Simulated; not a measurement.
# As4Nd2Ni4, r2SCAN: a self-consistent calculation at fixed positions

Program: an electronic-structure code (development build), plane waves with its own PAW datasets. The cell is strained, with displaced atoms. It was generated, and needn't be a real material.

## Input

Lengths are in Å, energies in eV and positions fractional. Keys for the starting density, mixing and convergence are left out.

```yaml
crystal:
  lattice:
    - [4.091596, -0.006699, -0.021095]
    - [-0.006699, 4.096433, -0.012151]
    - [-0.051396, -0.029604, 10.0082]
  atoms:
    - { symbol: As, position: [0.770384, 0.247615, 0.50275], spin: 0.0 }
    - { symbol: As, position: [0.23594, 0.718509, 0.508784], spin: 0.0 }
    - { symbol: As, position: [0.25371, 0.245721, 0.877261], spin: 0.0 }
    - { symbol: As, position: [0.759258, 0.757203, 0.11409], spin: 0.0 }
    - { symbol: Nd, position: [0.272479, 0.251299, 0.252682], spin: 3.0 }
    - { symbol: Nd, position: [0.752342, 0.741814, 0.760469], spin: -3.0 }
    - { symbol: Ni, position: [0.747111, 0.268729, 0.992776], spin: 2.0 }
    - { symbol: Ni, position: [0.263421, 0.76065, 0.001526], spin: -2.0 }
    - { symbol: Ni, position: [0.239278, 0.245995, 0.629195], spin: 2.0 }
    - { symbol: Ni, position: [0.722725, 0.755471, 0.361369], spin: -2.0 }
kpoints:
  mp_grid: { grid: [5, 5, 2], shift: [0.0, 0.0, 0.5] }
magnetization:
  spin_polarized: true
scf:
  occupations: { method: fermi_dirac }
hamiltonian:
  pseudopotentials: { kind: paw }
  xc: r2scan
basis:
  ecutwfc: 500
```

## Result

- Free energy: -57538.3431 eV per cell, -5753.8343 eV per atom (its zero depends on the PAW datasets)
- Energy extrapolated to zero smearing: -57538.2296 eV per cell
- Valence electrons: 160
- k-points at the start of the run: 25
- Spin: collinear
- Total spin moment of the cell: about -0.1 μB

Electrons near each atom are the smooth valence density's integral over a sphere (radii in Å: As 1.40, Nd 1.40, Ni 1.38). The spheres may overlap, only waves up to 11 Å⁻¹ are summed, and the values aren't ionic charges. The spin moments are the program's own, from other spheres that don't overlap.

| Atom | Electrons | Spin moment, μB |
|---|---|---|
| As 1 | 14.33 | 0.00 |
| As 2 | 14.31 | 0.00 |
| As 3 | 14.46 | 0.01 |
| As 4 | 14.44 | -0.02 |
| Nd 5 | 11.55 | 3.20 |
| Nd 6 | 11.60 | -3.20 |
| Ni 7 | 17.95 | 0.01 |
| Ni 8 | 17.94 | -0.03 |
| Ni 9 | 18.05 | 0.04 |
| Ni 10 | 17.83 | -0.09 |

Long-wave Fourier components of the smooth valence density, as its integral over the cell times exp(-iG·r), in electrons:

| h k l | d, Å | Re | Im |
|---|---|---|---|
| 0 0 1 | 10.008 | 4.76 | 1.52 |
| 0 0 2 | 5.004 | 35.7 | 0.93 |
| 0 1 0 | 4.096 | -1.70 | -0.17 |
| 1 0 0 | 4.091 | -1.34 | -0.10 |
| 1 0 -1 | 3.801 | -23.5 | -1.52 |
| 0 1 -1 | 3.799 | -20.3 | 2.94 |
| 0 1 1 | 3.783 | 23.0 | 1.27 |
| 1 0 1 | 3.773 | 18.0 | 5.42 |
| 0 0 3 | 3.336 | 16.2 | 5.00 |
| 1 0 -2 | 3.183 | 12.0 | 3.83 |
| 0 1 -2 | 3.179 | 3.28 | -0.54 |
| 0 1 2 | 3.160 | -7.65 | -0.68 |
| 1 0 2 | 3.151 | -7.79 | -4.83 |
| 1 -1 0 | 2.900 | 12.3 | 2.35 |

This state isn't known to be the ground state. An open f shell has many self-consistent states, and a run often ends in a higher one.
